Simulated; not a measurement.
# Nb2Ir2, revPBE with spin-orbit coupling: a self-consistent calculation at fixed positions

Program: an electronic-structure code (development build), plane waves with its own PAW datasets. The cell is a known structure type with other elements put in, then strained and with its atoms displaced. It was generated, and needn't be a real material.

## Input

Lengths are in Å, energies in eV and positions fractional. Keys for the starting density, mixing and convergence are left out.

```yaml
crystal:
  lattice:
    - [4.684367, -0.003234, -0.00326]
    - [-0.002017, 2.927269, -0.000244]
    - [-0.003476, -0.000417, 5.005683]
  atoms:
    - { symbol: Nb, position: [0.285382, 0.033773, 0.181039], spin: 1, spin_axis: [-0.00069, -8.0e-05, 1.0] }
    - { symbol: Nb, position: [0.743996, 0.983727, 0.792106], spin: 1, spin_axis: [-0.00069, -8.0e-05, 1.0] }
    - { symbol: Ir, position: [0.208005, 0.544559, 0.708974], spin: 1, spin_axis: [-0.00069, -8.0e-05, 1.0] }
    - { symbol: Ir, position: [0.756336, 0.49032, 0.361078], spin: 1, spin_axis: [-0.00069, -8.0e-05, 1.0] }
kpoints:
  mp_grid: { grid: [4, 6, 4], shift: [0.5, 0.0, 0.5] }
magnetization:
  noncollinear: true
  spin_orbit: true
scf:
  occupations: { method: fermi_dirac, width: 0.0396 }
hamiltonian:
  pseudopotentials: { kind: paw_fr }
  xc: revpbe
basis:
  ecutwfc: 420
```

## Result

- Free energy: -33071.1973 eV per cell, -8267.7993 eV per atom (its zero depends on the PAW datasets)
- Energy extrapolated to zero smearing: -33071.1850 eV per cell
- Valence electrons: 60
- k-points at the start of the run: 96
- Spin: spinor wavefunctions, with every site's spin moment under 0.01 μB

Electrons near each atom are the smooth valence density's integral over a sphere (radii in Å: Nb 1.40, Ir 1.40). The spheres may overlap, only waves up to 11 Å⁻¹ are summed, and the values aren't ionic charges.

| Atom | Electrons |
|---|---|
| Nb 1 | 11.31 |
| Nb 2 | 11.54 |
| Ir 3 | 16.07 |
| Ir 4 | 16.05 |

Long-wave Fourier components of the smooth valence density, as its integral over the cell times exp(-iG·r), in electrons:

| h k l | d, Å | Re | Im |
|---|---|---|---|
| 0 0 1 | 5.006 | -5.60 | 3.36 |
| 1 0 0 | 4.684 | 1.55 | 0.70 |
| 1 0 -1 | 3.423 | -6.48 | -9.43 |
| 1 0 1 | 3.418 | 2.82 | -1.86 |
| 0 1 0 | 2.927 | -6.09 | 1.40 |
| 0 1 -1 | 2.527 | 15.0 | 0.34 |
| 0 1 1 | 2.527 | 6.62 | -1.49 |
| 0 0 2 | 2.503 | -16.5 | 2.59 |
| 1 -1 0 | 2.484 | -4.65 | -1.11 |
| 1 1 0 | 2.481 | -2.66 | 0.48 |
| 2 0 0 | 2.342 | -22.8 | -1.40 |
| 1 -1 -1 | 2.226 | 20.4 | 4.72 |
| 1 -1 1 | 2.224 | -17.7 | -0.39 |
| 1 1 -1 | 2.224 | 18.5 | 1.01 |

This state isn't known to be the ground state.
